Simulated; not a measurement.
# Cs2NaVCl6, r2SCAN: a self-consistent calculation at fixed positions

Program: an electronic-structure code (development build), plane waves with its own PAW datasets. The cell is strained, with displaced atoms. It was generated, and needn't be a real material.

## Input

Lengths are in Å, energies in eV and positions fractional. Keys for the starting density, mixing and convergence are left out.

```yaml
crystal:
  lattice:
    - [0.260832, 4.940843, 5.356976]
    - [5.506706, 0.134041, 5.483767]
    - [5.485309, 5.046237, 0.155438]
  atoms:
    - { symbol: Cs, position: [0.252873, 0.239495, 0.270986] }
    - { symbol: Cs, position: [0.762502, 0.756343, 0.739378] }
    - { symbol: Na, position: [0.481518, 0.508824, 0.508282] }
    - { symbol: V, position: [0.986272, 0.998537, 0.992115] }
    - { symbol: Cl, position: [0.230437, 0.771279, 0.756269] }
    - { symbol: Cl, position: [0.795995, 0.243185, 0.752152] }
    - { symbol: Cl, position: [0.770489, 0.233235, 0.22125] }
    - { symbol: Cl, position: [0.212608, 0.77631, 0.231139] }
    - { symbol: Cl, position: [0.755246, 0.787694, 0.223686] }
    - { symbol: Cl, position: [0.247458, 0.223315, 0.767039] }
kpoints:
  mp_grid: { grid: [3, 3, 3], shift: [0.5, 0.0, 0.0] }
magnetization:
  spin_polarized: false
scf:
  occupations: { method: gaussian, width: 0.0421 }
  lower_state_search: "off"
hamiltonian:
  pseudopotentials: { kind: paw }
  xc: r2scan
basis:
  ecutwfc: 500
```

## Result

- Free energy: -22297.0776 eV per cell, -2229.7078 eV per atom (its zero depends on the PAW datasets)
- Energy extrapolated to zero smearing: -22297.0640 eV per cell
- Valence electrons: 82
- k-points at the start of the run: 14
- Spin: not polarised

Electrons near each atom are the smooth valence density's integral over a sphere (radii in Å: Cs 1.40, Na 1.40, V 1.40, Cl 1.28). The spheres may overlap, only waves up to 11 Å⁻¹ are summed, and the values aren't ionic charges.

| Atom | Electrons |
|---|---|
| Cs 1 | 6.68 |
| Cs 2 | 6.68 |
| Na 3 | 8.22 |
| V 4 | 12.20 |
| Cl 5 | 6.25 |
| Cl 6 | 6.34 |
| Cl 7 | 6.23 |
| Cl 8 | 6.28 |
| Cl 9 | 6.26 |
| Cl 10 | 6.23 |

Long-wave Fourier components of the smooth valence density, as the integral over the cell of the density times exp(-iG·r), in electrons:

| h k l | d, Å | Re | Im |
|---|---|---|---|
| 1 1 1 | 6.209 | 8.39 | 1.37 |
| 0 1 0 | 5.993 | 8.98 | 0.35 |
| 0 0 1 | 5.985 | 5.63 | 1.18 |
| 1 0 0 | 5.819 | 8.36 | -0.17 |
| 0 1 1 | 5.356 | 18.1 | -0.77 |
| 1 1 0 | 5.337 | 18.0 | 1.26 |
| 1 0 1 | 4.923 | 18.4 | 3.57 |
| 1 2 1 | 3.884 | 16.6 | -0.17 |
| 1 1 2 | 3.711 | 16.3 | -0.45 |
| 1 0 -1 | 3.685 | 15.7 | 1.74 |
| 2 1 1 | 3.625 | 16.4 | 3.23 |
| 0 1 -1 | 3.612 | 16.2 | 0.74 |
| 1 -1 0 | 3.543 | 16.0 | 1.30 |
| 1 2 2 | 3.296 | 1.39 | 2.09 |

This state isn't known to be the ground state.
